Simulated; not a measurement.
# Ba2YbReO5, r2SCAN: a self-consistent calculation at fixed positions

Program: an electronic-structure code (development build), plane waves with its own PAW datasets. The cell is a crystal's, with a point defect. It was generated, and needn't be a real material.

## Input

Lengths are in Å, energies in eV and positions fractional. Keys for the starting density, mixing and convergence are left out.

```yaml
crystal:
  lattice:
    - [-0.132835, 4.205634, 4.123944]
    - [4.416657, -0.19614, 4.187249]
    - [4.127457, 3.97974, 0.09306]
  atoms:
    - { symbol: Ba, position: [0.252469, 0.242064, 0.256565] }
    - { symbol: Ba, position: [0.757146, 0.747674, 0.755783] }
    - { symbol: Yb, position: [0.492268, 0.503851, 0.5117] }
    - { symbol: Re, position: [0.998575, 0.999651, 0.003983] }
    - { symbol: O, position: [0.761047, 0.251183, 0.245656] }
    - { symbol: O, position: [0.257209, 0.747557, 0.75042] }
    - { symbol: O, position: [0.738404, 0.25689, 0.763426] }
    - { symbol: O, position: [0.245177, 0.246686, 0.752431] }
    - { symbol: O, position: [0.744478, 0.756414, 0.246469] }
kpoints:
  mp_grid: { grid: [4, 4, 4], shift: [0.0, 0.0, 0.0] }
magnetization:
  spin_polarized: false
scf:
  occupations: { method: fermi_dirac }
  lower_state_search: standard
hamiltonian:
  pseudopotentials: { kind: paw }
  xc: r2scan
basis:
  ecutwfc: 500
```

## Result

- Free energy: -39466.4305 eV per cell, -4385.1589 eV per atom (its zero depends on the PAW datasets)
- Energy extrapolated to zero smearing: -39466.2872 eV per cell
- Valence electrons: 89
- k-points at the start of the run: 36
- Spin: not polarised

Electrons near each atom are the smooth valence density's integral over a sphere (radii in Å: Ba 1.40, Yb 1.40, Re 1.40, O 0.95). The spheres may overlap, only waves up to 11 Å⁻¹ are summed, and the values aren't ionic charges.

| Atom | Electrons |
|---|---|
| Ba 1 | 7.36 |
| Ba 2 | 7.36 |
| Yb 3 | 22.59 |
| Re 4 | 13.51 |
| O 5 | 5.65 |
| O 6 | 5.67 |
| O 7 | 5.69 |
| O 8 | 5.72 |
| O 9 | 5.72 |

Long-wave Fourier components of the smooth valence density, as its integral over the cell times exp(-iG·r), in electrons:

| h k l | d, Å | Re | Im |
|---|---|---|---|
| 0 1 0 | 5.061 | -8.49 | -5.02 |
| 1 0 0 | 4.964 | -8.77 | 4.62 |
| 1 1 1 | 4.770 | -8.77 | 6.27 |
| 0 0 1 | 4.630 | -7.91 | 6.53 |
| 0 1 1 | 4.320 | 24.1 | -3.05 |
| 1 0 1 | 4.175 | 34.6 | -0.04 |
| 1 1 0 | 4.107 | 24.2 | -0.08 |
| 1 -1 0 | 3.163 | 28.2 | 1.15 |
| 1 2 1 | 3.034 | 18.0 | -1.64 |
| 2 1 1 | 2.942 | 26.2 | -2.06 |
| 1 0 -1 | 2.922 | 17.0 | 3.43 |
| 0 1 -1 | 2.913 | 25.9 | 1.39 |
| 1 1 2 | 2.864 | 25.2 | -1.60 |
| 0 2 1 | 2.686 | -8.38 | -2.36 |

This state isn't known to be the ground state.
